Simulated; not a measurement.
# Fe3Ge4Li4, PBE +U: a self-consistent calculation at fixed positions

Program: an electronic-structure code (development build), plane waves with its own PAW datasets. The cell is a known structure type with other elements put in, then strained and with its atoms displaced. It was generated, and needn't be a real material.

## Input

Lengths are in Å, energies in eV and positions fractional. Keys for the starting density, mixing and convergence are left out.

```yaml
crystal:
  lattice:
    - [0.088082, 6.01267, -0.021811]
    - [3.821508, 0.057168, -0.000842]
    - [1.956192, 3.058401, -6.456797]
  atoms:
    - { symbol: Fe, position: [0.001637, 0.002425, 0.00105], spin: 4.0 }
    - { symbol: Fe, position: [0.381318, 0.859611, 0.265152], spin: 4.0 }
    - { symbol: Fe, position: [0.617972, 0.110654, 0.745018], spin: 4.0 }
    - { symbol: Ge, position: [0.688496, 0.499586, 0.00024] }
    - { symbol: Ge, position: [0.316914, 0.509511, 0.990377] }
    - { symbol: Ge, position: [0.206531, 0.228591, 0.582988] }
    - { symbol: Ge, position: [0.787717, 0.767125, 0.424844] }
    - { symbol: Li, position: [0.636282, 0.326971, 0.342344] }
    - { symbol: Li, position: [0.023293, 0.339291, 0.340421] }
    - { symbol: Li, position: [0.374987, 0.670394, 0.650387] }
    - { symbol: Li, position: [0.980197, 0.679894, 0.661852] }
kpoints:
  mp_grid: { grid: [4, 5, 3], shift: [0.5, 0.0, 0.0] }
magnetization:
  spin_polarized: true
scf:
  occupations: { method: fermi_dirac }
hamiltonian:
  pseudopotentials: { kind: paw }
  xc: pbe
  hubbard:
    sites: [{ species: Fe, l: d, u_eff: 1.95 }]
    projectors: all-electron-ortho-atomic
basis:
  ecutwfc: 420
```

## Result

- Free energy: -31433.7153 eV per cell, -2857.6105 eV per atom (its zero depends on the PAW datasets)
- Energy extrapolated to zero smearing: -31433.6423 eV per cell
- Valence electrons: 116
- k-points at the start of the run: 30
- Spin: collinear
- Total spin moment of the cell: about 8.3 μB

Electrons near each atom are the smooth valence density's integral over a sphere (radii in Å: Fe 1.40, Ge 1.40, Li 1.40). The spheres may overlap, only waves up to 11 Å⁻¹ are summed, and the values aren't ionic charges. The spin moments are the program's own, from other spheres that don't overlap.

| Atom | Electrons | Spin moment, μB |
|---|---|---|
| Fe 1 | 15.24 | 2.92 |
| Fe 2 | 15.21 | 2.87 |
| Fe 3 | 15.26 | 2.90 |
| Ge 4 | 13.19 | -0.02 |
| Ge 5 | 13.19 | -0.02 |
| Ge 6 | 13.10 | -0.04 |
| Ge 7 | 13.11 | -0.03 |
| Li 8 | 3.55 | -0.01 |
| Li 9 | 3.51 | -0.01 |
| Li 10 | 3.62 | -0.01 |
| Li 11 | 3.56 | -0.01 |

Long-wave Fourier components of the smooth valence density, as its integral over the cell times exp(-iG·r), in electrons:

| h k l | d, Å | Re | Im |
|---|---|---|---|
| 0 0 1 | 6.445 | 10.0 | 1.21 |
| 1 0 1 | 5.463 | -4.91 | 0.14 |
| 1 0 0 | 5.432 | -8.57 | 0.15 |
| 0 1 1 | 3.663 | 11.6 | 0.73 |
| 0 1 0 | 3.663 | 7.31 | 2.24 |
| 1 0 2 | 3.508 | 8.10 | -1.38 |
| 1 0 -1 | 3.484 | 4.32 | 0.42 |
| 1 1 1 | 3.268 | 13.5 | -1.78 |
| 0 0 2 | 3.223 | 16.3 | 1.96 |
| 1 -1 0 | 3.182 | 12.8 | 2.38 |
| 2 0 1 | 3.005 | 33.7 | -0.42 |
| 1 1 2 | 2.920 | 7.82 | -0.32 |
| 1 1 0 | 2.910 | 2.05 | -1.23 |
| 1 -1 1 | 2.857 | 3.58 | 0.50 |

This state isn't known to be the ground state.
